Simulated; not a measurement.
# ClCTl2As3Sn4, r2SCAN: a self-consistent calculation at fixed positions

Program: an electronic-structure code (development build), plane waves with its own PAW datasets. The cell is a stack of two films. It was generated, and needn't be a real material.

## Input

Lengths are in Å, energies in eV and positions fractional. Keys for the starting density, mixing and convergence are left out.

```yaml
crystal:
  lattice:
    - [3.829139, -0.081557, 0.056529]
    - [1.985195, -3.405938, -0.014718]
    - [0.289034, 0.253769, 19.52078]
  atoms:
    - { symbol: Cl, position: [0.73092, 0.657324, 0.128831] }
    - { symbol: C, position: [0.961415, 0.061565, 0.292081] }
    - { symbol: Tl, position: [0.061093, 0.956038, 0.028828] }
    - { symbol: Tl, position: [0.363438, 0.337825, 0.221225] }
    - { symbol: As, position: [0.7435, 0.335182, 0.562911] }
    - { symbol: Sn, position: [0.788524, 0.342642, 0.828006] }
    - { symbol: Sn, position: [0.416516, 0.018215, 0.912419] }
    - { symbol: Sn, position: [0.014795, 0.766215, 0.472681] }
    - { symbol: Sn, position: [0.36497, 0.033855, 0.66179] }
    - { symbol: As, position: [0.052201, 0.698713, 0.742531] }
    - { symbol: As, position: [0.405456, 0.078692, 0.390515] }
kpoints:
  mp_grid: { grid: [6, 5, 1], shift: [0.5, 0.5, 0.0] }
magnetization:
  spin_polarized: false
scf:
  occupations: { method: fermi_dirac }
  lower_state_search: "off"
hamiltonian:
  pseudopotentials: { kind: paw }
  xc: r2scan
basis:
  ecutwfc: 500
```

## Result

- Free energy: -62994.6225 eV per cell, -5726.7839 eV per atom (its zero depends on the PAW datasets)
- Energy extrapolated to zero smearing: -62994.5402 eV per cell
- Valence electrons: 138
- k-points at the start of the run: 15
- Spin: not polarised

Electrons near each atom are the smooth valence density's integral over a sphere (radii in Å: Cl 1.28, C 1.06, Tl 1.40, As 1.40, Sn 1.40). The spheres may overlap, only waves up to 11 Å⁻¹ are summed, and the values aren't ionic charges.

| Atom | Electrons |
|---|---|
| Cl 1 | 6.24 |
| C 2 | 3.14 |
| Tl 3 | 11.31 |
| Tl 4 | 11.22 |
| As 5 | 14.05 |
| Sn 6 | 12.43 |
| Sn 7 | 12.44 |
| Sn 8 | 12.27 |
| Sn 9 | 12.23 |
| As 10 | 14.24 |
| As 11 | 13.88 |

Long-wave Fourier components of the smooth valence density, as its integral over the cell times exp(-iG·r), in electrons:

| h k l | d, Å | Re | Im |
|---|---|---|---|
| 0 0 1 | 19.509 | -9.87 | 16.2 |
| 0 0 2 | 9.755 | 0.12 | 4.67 |
| 0 0 3 | 6.503 | -6.55 | -4.35 |
| 0 0 4 | 4.877 | 2.87 | 6.65 |
| 0 0 5 | 3.902 | 6.65 | -4.27 |
| 1 1 0 | 3.388 | -3.95 | 1.53 |
| 0 1 0 | 3.362 | 17.6 | -7.61 |
| 1 1 1 | 3.345 | 10.7 | -2.17 |
| 1 1 -1 | 3.330 | -7.10 | -13.9 |
| 0 1 -1 | 3.328 | 6.42 | 5.33 |
| 0 1 1 | 3.298 | -2.03 | 1.38 |
| 1 0 0 | 3.265 | 2.28 | -5.97 |
| 0 0 6 | 3.252 | -10.2 | -16.7 |
| 1 0 1 | 3.241 | -6.11 | 6.69 |

This state isn't known to be the ground state.
